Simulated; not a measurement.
# TiH5Cl, PBE: a self-consistent calculation at fixed positions

Program: an electronic-structure code (development build), plane waves with its own PAW datasets. The system is an isolated atom, molecule or cluster in a periodic box.

## Input

Lengths are in Å, energies in eV and positions fractional. Keys for the starting density, mixing and convergence are left out.

```yaml
crystal:
  lattice:
    - [13.379782, 0.0, 0.0]
    - [0.0, 13.379782, 0.0]
    - [0.0, 0.0, 13.379782]
  atoms:
    - { symbol: Ti, position: [0.5, 0.5, 0.5], spin: 1 }
    - { symbol: H, position: [0.640526675, 0.5, 0.5] }
    - { symbol: H, position: [0.5, 0.640526675, 0.5] }
    - { symbol: H, position: [0.359473325, 0.5, 0.5] }
    - { symbol: H, position: [0.5, 0.359473325, 0.5] }
    - { symbol: H, position: [0.5, 0.5, 0.640526675] }
    - { symbol: Cl, position: [0.5, 0.5, 0.314744187] }
kpoints:
  mp_grid: { grid: [1, 1, 1], shift: [0.0, 0.0, 0.0] }
magnetization:
  spin_polarized: true
scf:
  occupations: { method: fermi_dirac }
hamiltonian:
  pseudopotentials: { kind: paw }
  xc: pbe
basis:
  ecutwfc: 420
```

## Result

- Free energy: -3653.0253 eV per cell, -521.8608 eV per atom (its zero depends on the PAW datasets)
- Energy extrapolated to zero smearing: -3652.9959 eV per cell
- Valence electrons: 24
- k-points at the start of the run: 1
- Spin: collinear
- Total spin moment of the cell: about 1.9 μB

Electrons near each atom are the smooth valence density's integral over a sphere (radii in Å: Ti 1.40, H 0.66, Cl 1.28). The spheres may overlap, only waves up to 11 Å⁻¹ are summed, and the values aren't ionic charges. The spin moments are the program's own, from other spheres that don't overlap.

| Atom | Electrons | Spin moment, μB |
|---|---|---|
| Ti 1 | 10.70 | -0.12 |
| H 2 | 0.55 | 0.31 |
| H 3 | 0.55 | 0.31 |
| H 4 | 0.55 | 0.31 |
| H 5 | 0.55 | 0.31 |
| H 6 | 0.61 | 0.01 |
| Cl 7 | 6.07 | 0.15 |

Long-wave Fourier components of the smooth valence density, as its integral over the cell times exp(-iG·r), in electrons:

| h k l | d, Å | Re | Im |
|---|---|---|---|
| 0 0 1 | 13.380 | -18.6 | -5.48 |
| 0 1 0 | 13.380 | -22.5 | 0.00 |
| 1 0 0 | 13.380 | -22.5 | 0.00 |
| 0 1 1 | 9.461 | 17.4 | 5.26 |
| 0 1 -1 | 9.461 | 17.4 | -5.26 |
| 1 0 1 | 9.461 | 17.4 | 5.26 |
| 1 0 -1 | 9.461 | 17.4 | -5.26 |
| 1 1 0 | 9.461 | 21.1 | 0.00 |
| 1 -1 0 | 9.461 | 21.1 | 0.00 |
| 1 1 1 | 7.725 | -16.2 | -5.05 |
| 1 1 -1 | 7.725 | -16.2 | 5.05 |
| 1 -1 1 | 7.725 | -16.2 | -5.05 |
| 1 -1 -1 | 7.725 | -16.2 | 5.05 |
| 0 0 2 | 6.690 | 9.47 | 3.51 |

This state isn't known to be the ground state.
